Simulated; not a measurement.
# N2Ge2Ca6, r2SCAN: a self-consistent calculation at fixed positions

Program: an electronic-structure code (development build), plane waves with its own PAW datasets. The cell is disordered. It was generated, and needn't be a real material.

## Input

Lengths are in Å, energies in eV and positions fractional. Keys for the starting density, mixing and convergence are left out.

```yaml
crystal:
  lattice:
    - [5.946917, -0.462222, -0.357]
    - [0.642378, 7.037988, 0.470919]
    - [-1.506789, -0.560529, 5.170873]
  atoms:
    - { symbol: "N", position: [0.262742, 0.034045, 0.686271] }
    - { symbol: "N", position: [0.648684, 0.634507, 0.035886] }
    - { symbol: Ge, position: [0.009538, 0.567305, 0.13764] }
    - { symbol: Ge, position: [0.662595, 0.931985, 0.745177] }
    - { symbol: Ca, position: [0.912115, 0.627419, 0.612585] }
    - { symbol: Ca, position: [0.917133, 0.968808, 0.280061] }
    - { symbol: Ca, position: [0.40148, 0.599138, 0.571042] }
    - { symbol: Ca, position: [0.503401, 0.251159, 0.225904] }
    - { symbol: Ca, position: [0.318225, 0.834683, 0.06415] }
    - { symbol: Ca, position: [0.982629, 0.229437, 0.843835] }
kpoints:
  mp_grid: { grid: [3, 3, 4], shift: [0.0, 0.5, 0.0] }
magnetization:
  spin_polarized: false
scf:
  occupations: { method: fermi_dirac }
  lower_state_search: "off"
hamiltonian:
  pseudopotentials: { kind: paw }
  xc: r2scan
basis:
  ecutwfc: 500
```

## Result

- Free energy: -20303.3583 eV per cell, -2030.3358 eV per atom (its zero depends on the PAW datasets)
- Energy extrapolated to zero smearing: -20303.2697 eV per cell
- Valence electrons: 98
- k-points at the start of the run: 19
- Spin: not polarised

Electrons near each atom are the smooth valence density's integral over a sphere (radii in Å: N 1.02, Ge 1.40, Ca 1.40). The spheres may overlap, only waves up to 11 Å⁻¹ are summed, and the values aren't ionic charges.

| Atom | Electrons |
|---|---|
| N 1 | 4.53 |
| N 2 | 4.60 |
| Ge 3 | 13.26 |
| Ge 4 | 12.97 |
| Ca 5 | 8.66 |
| Ca 6 | 8.60 |
| Ca 7 | 8.64 |
| Ca 8 | 8.42 |
| Ca 9 | 8.64 |
| Ca 10 | 8.61 |

Long-wave Fourier components of the smooth valence density, as its integral over the cell times exp(-iG·r), in electrons:

| h k l | d, Å | Re | Im |
|---|---|---|---|
| 0 1 0 | 7.068 | 2.38 | 16.5 |
| 1 0 0 | 5.649 | 6.91 | 6.30 |
| 0 0 1 | 5.108 | 8.32 | 2.62 |
| 1 0 -1 | 4.610 | 11.1 | 3.86 |
| 1 -1 0 | 4.439 | -6.98 | 4.18 |
| 1 1 0 | 4.386 | -10.2 | 4.25 |
| 0 1 -1 | 4.274 | 2.06 | -10.6 |
| 0 1 1 | 4.018 | -2.02 | 9.04 |
| 1 1 -1 | 3.950 | -17.9 | 0.33 |
| 1 -1 -1 | 3.778 | 7.93 | -3.39 |
| 0 2 0 | 3.534 | 9.28 | -11.4 |
| 1 0 1 | 3.292 | -0.95 | -5.97 |
| 1 -1 1 | 3.042 | -26.1 | 2.14 |
| 1 -2 0 | 3.013 | 9.50 | 15.8 |

This state isn't known to be the ground state.
